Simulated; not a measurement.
# Sb2S2I2, a composed functional: a self-consistent calculation at fixed positions

Program: an electronic-structure code (development build), plane waves with its own PAW datasets. The cell is a known structure type with other elements put in, at an estimated volume. It was generated, and needn't be a real material.

## Input

Lengths are in Å, energies in eV and positions fractional. Keys for the starting density, mixing and convergence are left out.

```yaml
crystal:
  lattice:
    - [7.203745, 0.0, 0.0]
    - [0.389326, 5.676494, 3.741227]
    - [-1.121158, -0.966577, 3.741227]
  atoms:
    - { symbol: Sb, position: [0.75337, 0.51507, 0.61913] }
    - { symbol: Sb, position: [0.24663, 0.48493, 0.38087] }
    - { symbol: S, position: [0.09445, 0.25352, 0.92048] }
    - { symbol: S, position: [0.90555, 0.74648, 0.07952] }
    - { symbol: I, position: [0.63647, 0.20036, 0.21804] }
    - { symbol: I, position: [0.36353, 0.79964, 0.78196] }
kpoints:
  mp_grid: { grid: [3, 3, 5], shift: [0.0, 0.5, 0.0] }
magnetization:
  spin_polarized: false
scf:
  occupations: { method: gaussian, width: 0.1296 }
  lower_state_search: "off"
hamiltonian:
  pseudopotentials: { kind: paw }
  xc: { exchange: r2scan, correlation: pbe }
basis:
  ecutwfc: 500
```

## Result

- Free energy: -29865.7623 eV per cell, -4977.6270 eV per atom (its zero depends on the PAW datasets)
- Energy extrapolated to zero smearing: -29865.7623 eV per cell
- Valence electrons: 76
- k-points at the start of the run: 23
- Spin: not polarised

Electrons near each atom are the smooth valence density's integral over a sphere (radii in Å: Sb 1.40, S 1.32, I 1.40). The spheres may overlap, only waves up to 11 Å⁻¹ are summed, and the values aren't ionic charges.

| Atom | Electrons |
|---|---|
| Sb 1 | 12.75 |
| Sb 2 | 12.75 |
| S 3 | 5.16 |
| S 4 | 5.16 |
| I 5 | 15.10 |
| I 6 | 15.10 |

Long-wave Fourier components of the smooth valence density, as the integral over the cell of the density times exp(-iG·r), in electrons:

| h k l | d, Å | Re | Im |
|---|---|---|---|
| 1 0 0 | 6.838 | -10.7 | 0.00 |
| 0 1 0 | 6.432 | -16.7 | 0.00 |
| 1 1 0 | 5.086 | 6.53 | 0.00 |
| 1 -1 0 | 4.366 | -17.7 | 0.00 |
| 1 0 -1 | 3.742 | -3.95 | 0.00 |
| 0 1 1 | 3.741 | -3.95 | 0.00 |
| 0 0 1 | 3.656 | -4.04 | 0.00 |
| 1 -1 -1 | 3.653 | -4.04 | 0.00 |
| 2 0 0 | 3.419 | -20.0 | 0.00 |
| 2 1 0 | 3.229 | -8.36 | 0.00 |
| 0 2 0 | 3.216 | -5.02 | 0.00 |
| 1 2 0 | 3.097 | 19.7 | 0.00 |
| 1 1 1 | 3.005 | 31.7 | 0.00 |
| 2 0 -1 | 3.004 | 31.7 | 0.00 |

This state isn't known to be the ground state.
